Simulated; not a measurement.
# N2Al2, r2SCAN: a self-consistent calculation at fixed positions

Program: an electronic-structure code (development build), plane waves with its own PAW datasets. The cell is strained, with displaced atoms. It was generated, and needn't be a real material.

## Input

Lengths are in Å, energies in eV and positions fractional. Keys for the starting density, mixing and convergence are left out.

```yaml
crystal:
  lattice:
    - [1.538197, 2.667717, 0.001079]
    - [-1.539888, 2.668693, 0.000282]
    - [0.001278, 0.001261, 4.944865]
  atoms:
    - { symbol: "N", position: [0.633239, 0.658829, 0.406444] }
    - { symbol: "N", position: [0.323277, 0.391444, 0.914105] }
    - { symbol: Al, position: [0.697418, 0.603, 0.968718] }
    - { symbol: Al, position: [0.240646, 0.260104, 0.473867] }
kpoints:
  mp_grid: { grid: [7, 7, 4], shift: [0.0, 0.0, 0.0] }
magnetization:
  spin_polarized: false
scf:
  occupations: { method: fermi_dirac }
  lower_state_search: "off"
hamiltonian:
  pseudopotentials: { kind: paw }
  xc: r2scan
basis:
  ecutwfc: 500
```

## Result

- Free energy: -1854.0586 eV per cell, -463.5146 eV per atom (its zero depends on the PAW datasets)
- Energy extrapolated to zero smearing: -1854.0586 eV per cell
- Valence electrons: 16
- k-points at the start of the run: 99
- Spin: not polarised

Electrons near each atom are the smooth valence density's integral over a sphere (radii in Å: N 1.02, Al 1.40). The spheres may overlap, only waves up to 11 Å⁻¹ are summed, and the values aren't ionic charges.

| Atom | Electrons |
|---|---|
| N 1 | 5.30 |
| N 2 | 5.30 |
| Al 3 | 4.04 |
| Al 4 | 3.91 |

Long-wave Fourier components of the smooth valence density, as its integral over the cell times exp(-iG·r), in electrons:

| h k l | d, Å | Re | Im |
|---|---|---|---|
| 0 0 1 | 4.945 | 0.11 | -0.14 |
| 1 1 0 | 2.668 | -1.93 | -0.16 |
| 0 1 0 | 2.667 | -4.59 | 0.65 |
| 1 0 0 | 2.666 | -3.72 | -0.50 |
| 0 0 2 | 2.472 | 2.92 | 5.60 |
| 1 1 1 | 2.349 | -2.72 | 4.72 |
| 1 1 -1 | 2.348 | 3.11 | 4.46 |
| 0 1 -1 | 2.348 | -2.91 | -3.08 |
| 0 1 1 | 2.347 | 1.50 | -3.73 |
| 1 0 1 | 2.347 | 2.91 | -3.44 |
| 1 0 -1 | 2.346 | -1.96 | -4.21 |
| 1 1 2 | 1.814 | -0.22 | -0.46 |
| 1 0 2 | 1.813 | -0.64 | -1.96 |
| 0 1 -2 | 1.813 | -0.60 | 2.15 |

This state isn't known to be the ground state.
